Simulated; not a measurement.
# CsH, a composed functional: a self-consistent calculation at fixed positions

Program: an electronic-structure code (development build), plane waves with its own PAW datasets. The cell is a known structure type with other elements put in, at an estimated volume. It was generated, and needn't be a real material.

## Input

Lengths are in Å, energies in eV and positions fractional. Keys for the starting density, mixing and convergence are left out.

```yaml
crystal:
  lattice:
    - [0.0, 2.777829, 2.777829]
    - [2.777829, 0.0, 2.777829]
    - [2.777829, 2.777829, 0.0]
  atoms:
    - { symbol: Cs, position: [0.0, 0.0, 0.0] }
    - { symbol: H, position: [0.5, 0.5, 0.5] }
kpoints:
  mp_grid: { grid: [6, 6, 6], shift: [0.0, 0.0, 0.0] }
magnetization:
  spin_polarized: false
scf:
  occupations: { method: fermi_dirac }
  lower_state_search: "off"
hamiltonian:
  pseudopotentials: { kind: paw }
  xc: { exchange: r2scan, correlation: pbe }
basis:
  ecutwfc: 500
```

## Result

- Free energy: -5701.6254 eV per cell, -2850.8127 eV per atom (its zero depends on the PAW datasets)
- Energy extrapolated to zero smearing: -5701.6254 eV per cell
- Valence electrons: 10
- k-points at the start of the run: 16
- Spin: not polarised

Electrons near each atom are the smooth valence density's integral over a sphere (radii in Å: Cs 1.40, H 0.66). The spheres may overlap, only waves up to 11 Å⁻¹ are summed, and the values aren't ionic charges.

| Atom | Electrons |
|---|---|
| Cs 1 | 6.75 |
| H 2 | 0.67 |

Long-wave Fourier components of the smooth valence density, as its integral over the cell times exp(-iG·r), in electrons:

| h k l | d, Å | Re | Im |
|---|---|---|---|
| 0 0 1 | 3.208 | 2.44 | 0.00 |
| 0 1 0 | 3.208 | 2.44 | 0.00 |
| 1 0 0 | 3.208 | 2.44 | 0.00 |
| 1 1 1 | 3.208 | 2.44 | 0.00 |
| 0 1 1 | 2.778 | 3.39 | 0.00 |
| 1 0 1 | 2.778 | 3.39 | 0.00 |
| 1 1 0 | 2.778 | 3.39 | 0.00 |
| 1 2 1 | 1.964 | 0.97 | 0.00 |
| 2 1 1 | 1.964 | 0.97 | 0.00 |
| 0 1 -1 | 1.964 | 0.97 | 0.00 |
| 1 0 -1 | 1.964 | 0.97 | 0.00 |
| 1 1 2 | 1.964 | 0.97 | 0.00 |
| 1 -1 0 | 1.964 | 0.97 | 0.00 |
| 0 1 2 | 1.675 | -0.44 | 0.00 |

This state isn't known to be the ground state.
